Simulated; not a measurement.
# Se8Ga2Sc3, a composed functional: a self-consistent calculation at fixed positions

Program: an electronic-structure code (development build), plane waves with its own PAW datasets. The cell is a crystal's, with a point defect. It was generated, and needn't be a real material.

## Input

Lengths are in Å, energies in eV and positions fractional. Keys for the starting density, mixing and convergence are left out.

```yaml
crystal:
  lattice:
    - [8.118306, 0.12663, 0.004455]
    - [-3.949488, 6.981098, -0.089128]
    - [0.003591, -0.080874, 6.277322]
  atoms:
    - { symbol: Se, position: [0.334073, 0.667624, 0.765297] }
    - { symbol: Se, position: [0.667678, 0.335214, 0.235919] }
    - { symbol: Se, position: [0.646779, 0.82365, 0.244681] }
    - { symbol: Se, position: [0.164618, 0.821431, 0.234591] }
    - { symbol: Se, position: [0.188307, 0.351909, 0.230227] }
    - { symbol: Se, position: [0.830669, 0.653863, 0.767637] }
    - { symbol: Se, position: [0.82579, 0.177178, 0.76583] }
    - { symbol: Se, position: [0.349984, 0.172599, 0.765131] }
    - { symbol: Ga, position: [0.330026, 0.661478, 0.39502] }
    - { symbol: Ga, position: [0.667936, 0.333226, 0.613358] }
    - { symbol: Sc, position: [0.495505, 0.999387, 0.996669] }
    - { symbol: Sc, position: [0.994046, 0.49697, 0.9995] }
    - { symbol: Sc, position: [0.495356, 0.498028, 0.992577] }
kpoints:
  mp_grid: { grid: [3, 3, 3], shift: [0.0, 0.0, 0.0] }
magnetization:
  spin_polarized: false
scf:
  occupations: { method: fermi_dirac }
  lower_state_search: "off"
hamiltonian:
  pseudopotentials: { kind: paw }
  xc: { exchange: rpw86, correlation: lyp }
total_charge: -1
basis:
  ecutwfc: 420
```

## Result

- Free energy: -58126.6911 eV per cell, -4471.2839 eV per atom (its zero depends on the PAW datasets)
- Energy extrapolated to zero smearing: -58126.6905 eV per cell
- Valence electrons: 188
- k-points at the start of the run: 14
- Spin: not polarised

Electrons near each atom are the smooth valence density's integral over a sphere (radii in Å: Se 1.40, Ga 1.40, Sc 1.40). The spheres may overlap, only waves up to 11 Å⁻¹ are summed, and the values aren't ionic charges.

| Atom | Electrons |
|---|---|
| Se 1 | 15.21 |
| Se 2 | 15.18 |
| Se 3 | 15.06 |
| Se 4 | 15.06 |
| Se 5 | 15.10 |
| Se 6 | 15.08 |
| Se 7 | 15.11 |
| Se 8 | 15.10 |
| Ga 9 | 12.25 |
| Ga 10 | 12.25 |
| Sc 11 | 9.49 |
| Sc 12 | 9.53 |
| Sc 13 | 9.55 |

Long-wave Fourier components of the smooth valence density, as its integral over the cell times exp(-iG·r), in electrons:

| h k l | d, Å | Re | Im |
|---|---|---|---|
| 1 0 0 | 7.128 | -26.4 | -0.68 |
| 0 1 0 | 7.040 | -27.3 | 0.22 |
| 1 -1 0 | 6.938 | -25.7 | -1.22 |
| 0 0 1 | 6.276 | 20.6 | 1.03 |
| 0 1 -1 | 4.745 | -16.0 | -1.85 |
| 1 0 -1 | 4.737 | 14.9 | -0.79 |
| 1 -1 1 | 4.687 | 13.8 | -3.03 |
| 1 0 1 | 4.684 | -14.6 | -0.68 |
| 0 1 1 | 4.627 | 13.9 | -0.49 |
| 1 -1 -1 | 4.622 | -14.8 | 0.64 |
| 1 1 0 | 4.119 | 13.7 | 2.05 |
| 2 -1 0 | 4.058 | 13.3 | -4.76 |
| 1 -2 0 | 4.009 | 13.3 | -0.71 |
| 2 0 0 | 3.564 | -35.9 | 2.27 |

This state isn't known to be the ground state.
